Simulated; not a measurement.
# GaO2Ag, a composed functional: a self-consistent calculation at fixed positions

Program: an electronic-structure code (development build), plane waves with its own PAW datasets. The cell is a known structure type with other elements put in, then strained and with its atoms displaced. It was generated, and needn't be a real material.

## Input

Lengths are in Å, energies in eV and positions fractional. Keys for the starting density, mixing and convergence are left out.

```yaml
crystal:
  lattice:
    - [0.735275, -1.312498, -2.621062]
    - [-0.040861, 1.653959, -2.710742]
    - [5.498935, 1.366983, 2.748014]
  atoms:
    - { symbol: Ga, position: [0.487492, 0.510549, 0.507981] }
    - { symbol: O, position: [0.110108, 0.129068, 0.334877] }
    - { symbol: O, position: [0.875636, 0.896578, 0.669572] }
    - { symbol: Ag, position: [0.996504, 0.985351, 3.6e-05] }
kpoints:
  mp_grid: { grid: [7, 7, 3], shift: [0.5, 0.0, 0.0] }
magnetization:
  spin_polarized: false
scf:
  occupations: { method: cold, width: 0.0124 }
  lower_state_search: "off"
hamiltonian:
  pseudopotentials: { kind: paw }
  xc: { exchange: { rpw86: 0.24, b88: 0.76 }, correlation: pbe }
basis:
  ecutwfc: 420
```

## Result

- Free energy: -12552.2163 eV per cell, -3138.0541 eV per atom (its zero depends on the PAW datasets)
- Energy extrapolated to zero smearing: -12552.2163 eV per cell
- Valence electrons: 44
- k-points at the start of the run: 74
- Spin: not polarised

Electrons near each atom are the smooth valence density's integral over a sphere (radii in Å: Ga 1.40, O 0.95, Ag 1.40). The spheres may overlap, only waves up to 11 Å⁻¹ are summed, and the values aren't ionic charges.

| Atom | Electrons |
|---|---|
| Ga 1 | 12.57 |
| O 2 | 5.72 |
| O 3 | 5.75 |
| Ag 4 | 18.29 |

Long-wave Fourier components of the smooth valence density, as the integral over the cell of the density times exp(-iG·r), in electrons:

| h k l | d, Å | Re | Im |
|---|---|---|---|
| 0 0 1 | 5.996 | -0.12 | 0.63 |
| 0 0 2 | 2.998 | 17.1 | -0.76 |
| 0 1 0 | 2.692 | 9.21 | 1.13 |
| 1 1 -1 | 2.667 | 9.67 | 0.63 |
| 0 1 -1 | 2.624 | 21.3 | 0.78 |
| 1 0 0 | 2.569 | 8.74 | -0.14 |
| 1 1 0 | 2.561 | 20.0 | 1.33 |
| 1 0 -1 | 2.499 | 20.5 | 1.37 |
| 1 1 -2 | 2.329 | 11.1 | 2.08 |
| 0 1 1 | 2.317 | 10.8 | 0.67 |
| 1 0 1 | 2.245 | 10.6 | 0.23 |
| 0 1 -2 | 2.192 | -4.55 | 0.96 |
| 1 1 1 | 2.132 | -4.27 | 1.62 |
| 1 0 -2 | 2.111 | -4.33 | -1.55 |

This state isn't known to be the ground state.
